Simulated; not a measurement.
# F2Se4Al2, a composed functional: a self-consistent calculation at fixed positions

Program: an electronic-structure code (development build), plane waves with its own PAW datasets. The cell is a known structure type with other elements put in, then strained and with its atoms displaced. It was generated, and needn't be a real material.

## Input

Lengths are in Å, energies in eV and positions fractional. Keys for the starting density, mixing and convergence are left out.

```yaml
crystal:
  lattice:
    - [-0.134525, -0.104807, 5.989024]
    - [3.642187, -3.779682, 2.97541]
    - [3.880354, 3.883323, -3.148347]
  atoms:
    - { symbol: F, position: [0.287304, 0.970947, 0.001325] }
    - { symbol: F, position: [0.703167, 0.034064, 0.974626] }
    - { symbol: Se, position: [0.704542, 0.5314, 0.88943] }
    - { symbol: Se, position: [0.203846, 0.137417, 0.502679] }
    - { symbol: Se, position: [0.282835, 0.538925, 0.115696] }
    - { symbol: Se, position: [0.825332, 0.871888, 0.510841] }
    - { symbol: Al, position: [0.754101, 0.502268, 0.490013] }
    - { symbol: Al, position: [0.257415, 0.524188, 0.495918] }
kpoints:
  mp_grid: { grid: [3, 2, 2], shift: [0, 0, 0] }
magnetization:
  spin_polarized: false
scf:
  occupations: { method: fermi_dirac }
hamiltonian:
  pseudopotentials: { kind: paw }
  xc: { preset: r2scan0, exx: 0.075 }
basis:
  ecutwfc: 500
```

## Result

The hybrid ran on the mesh above. Its free energy and density were then corrected to a 4×4×4 mesh, by adding the change that an r2SCAN run showed between the two meshes.

- Free energy: -24607.8897 eV per cell, -3075.9862 eV per atom (its zero depends on the PAW datasets)
- Valence electrons: 84
- k-points at the start of the run: 8
- Spin: not polarised

Electrons near each atom are the smooth valence density's integral over a sphere (radii in Å: F 0.96, Se 1.40, Al 1.40). The spheres may overlap, only waves up to 11 Å⁻¹ are summed, and the values aren't ionic charges.

| Atom | Electrons |
|---|---|
| F 1 | 6.54 |
| F 2 | 6.53 |
| Se 3 | 14.71 |
| Se 4 | 14.81 |
| Se 5 | 14.78 |
| Se 6 | 14.89 |
| Al 7 | 2.06 |
| Al 8 | 2.07 |

Long-wave Fourier components of the smooth valence density, as its integral over the cell times exp(-iG·r), in electrons:

| h k l | d, Å | Re | Im |
|---|---|---|---|
| 0 0 1 | 5.399 | 3.16 | 1.66 |
| 0 1 0 | 5.258 | 1.45 | 5.57 |
| 1 0 -1 | 4.785 | 0.27 | 1.20 |
| 1 1 -1 | 4.770 | 1.13 | 0.93 |
| 1 0 0 | 4.613 | 0.05 | -1.27 |
| 1 1 0 | 4.581 | -5.22 | 0.16 |
| 0 1 -1 | 3.776 | -20.9 | 2.25 |
| 0 1 1 | 3.757 | -20.5 | 6.04 |
| 1 1 -2 | 3.030 | -29.2 | 3.16 |
| 1 0 -2 | 3.030 | 26.2 | 1.51 |
| 2 1 -1 | 2.991 | 30.7 | -5.76 |
| 1 -1 -1 | 2.940 | -33.5 | -2.28 |
| 1 2 -1 | 2.929 | 31.0 | -5.73 |
| 1 -1 0 | 2.903 | 19.6 | -0.27 |

This state isn't known to be the ground state.
